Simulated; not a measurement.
# Sn4O8, a composed functional: a self-consistent calculation at fixed positions

Program: an electronic-structure code (development build), plane waves with its own PAW datasets. The cell is a known structure type with other elements put in, at an estimated volume, with no exact symmetry. It was generated, and needn't be a real material.

## Input

Lengths are in Å, energies in eV and positions fractional. Keys for the starting density, mixing and convergence are left out.

```yaml
crystal:
  lattice:
    - [4.81731643, 0.06913827, 0.14593481]
    - [0.06913827, 4.79345311, 0.18820086]
    - [0.19629385, 0.25314455, 6.56285467]
  atoms:
    - { symbol: Sn, position: [0.00077, 0.016757, 0.999097] }
    - { symbol: Sn, position: [0.010725, 0.988401, 0.50855] }
    - { symbol: Sn, position: [0.516484, 0.51445, 0.269184] }
    - { symbol: Sn, position: [0.505296, 0.50704, 0.745711] }
    - { symbol: O, position: [0.306507, 0.318662, 0.974623] }
    - { symbol: O, position: [0.315437, 0.29739, 0.494213] }
    - { symbol: O, position: [0.234242, 0.808655, 0.256334] }
    - { symbol: O, position: [0.201275, 0.817606, 0.760917] }
    - { symbol: O, position: [0.738701, 0.701997, 0.990135] }
    - { symbol: O, position: [0.697019, 0.690512, 0.482225] }
    - { symbol: O, position: [0.825962, 0.200948, 0.249765] }
    - { symbol: O, position: [0.802958, 0.184558, 0.73612] }
kpoints:
  mp_grid: { grid: [4, 4, 3], shift: [0.0, 0.5, 0.5] }
magnetization:
  spin_polarized: false
scf:
  occupations: { method: fermi_dirac }
  lower_state_search: "off"
hamiltonian:
  pseudopotentials: { kind: paw }
  xc:
    exchange: { pbe: { weight: 1.0, kappa: 0.984, mu: 0.1267 } }
    correlation: pbesol
basis:
  ecutwfc: 420
```

## Result

- Free energy: -28304.8171 eV per cell, -2358.7348 eV per atom (its zero depends on the PAW datasets)
- Energy extrapolated to zero smearing: -28304.8169 eV per cell
- Valence electrons: 104
- k-points at the start of the run: 24
- Spin: not polarised

Electrons near each atom are the smooth valence density's integral over a sphere (radii in Å: Sn 1.40, O 0.95). The spheres may overlap, only waves up to 11 Å⁻¹ are summed, and the values aren't ionic charges.

| Atom | Electrons |
|---|---|
| Sn 1 | 12.59 |
| Sn 2 | 12.55 |
| Sn 3 | 12.83 |
| Sn 4 | 12.66 |
| O 5 | 5.71 |
| O 6 | 5.72 |
| O 7 | 5.72 |
| O 8 | 5.74 |
| O 9 | 5.65 |
| O 10 | 5.77 |
| O 11 | 5.70 |
| O 12 | 5.73 |

Long-wave Fourier components of the smooth valence density, as its integral over the cell times exp(-iG·r), in electrons:

| h k l | d, Å | Re | Im |
|---|---|---|---|
| 0 0 1 | 6.539 | -2.07 | 1.17 |
| 1 0 0 | 4.810 | 0.24 | 0.49 |
| 0 1 0 | 4.782 | 0.51 | 1.03 |
| 0 1 1 | 4.009 | 2.18 | 0.24 |
| 1 0 1 | 3.987 | 4.06 | 0.95 |
| 1 0 -1 | 3.771 | 1.94 | -0.58 |
| 0 1 -1 | 3.726 | -0.14 | -1.83 |
| 1 1 0 | 3.435 | 38.8 | -3.91 |
| 1 -1 0 | 3.349 | 38.8 | -0.54 |
| 0 0 2 | 3.270 | -0.08 | 4.44 |
| 1 1 1 | 3.170 | -5.53 | 1.38 |
| 1 -1 -1 | 2.996 | -2.02 | 0.15 |
| 1 -1 1 | 2.965 | -0.10 | 2.96 |
| 1 1 -1 | 2.926 | 1.28 | 0.21 |

This state isn't known to be the ground state.
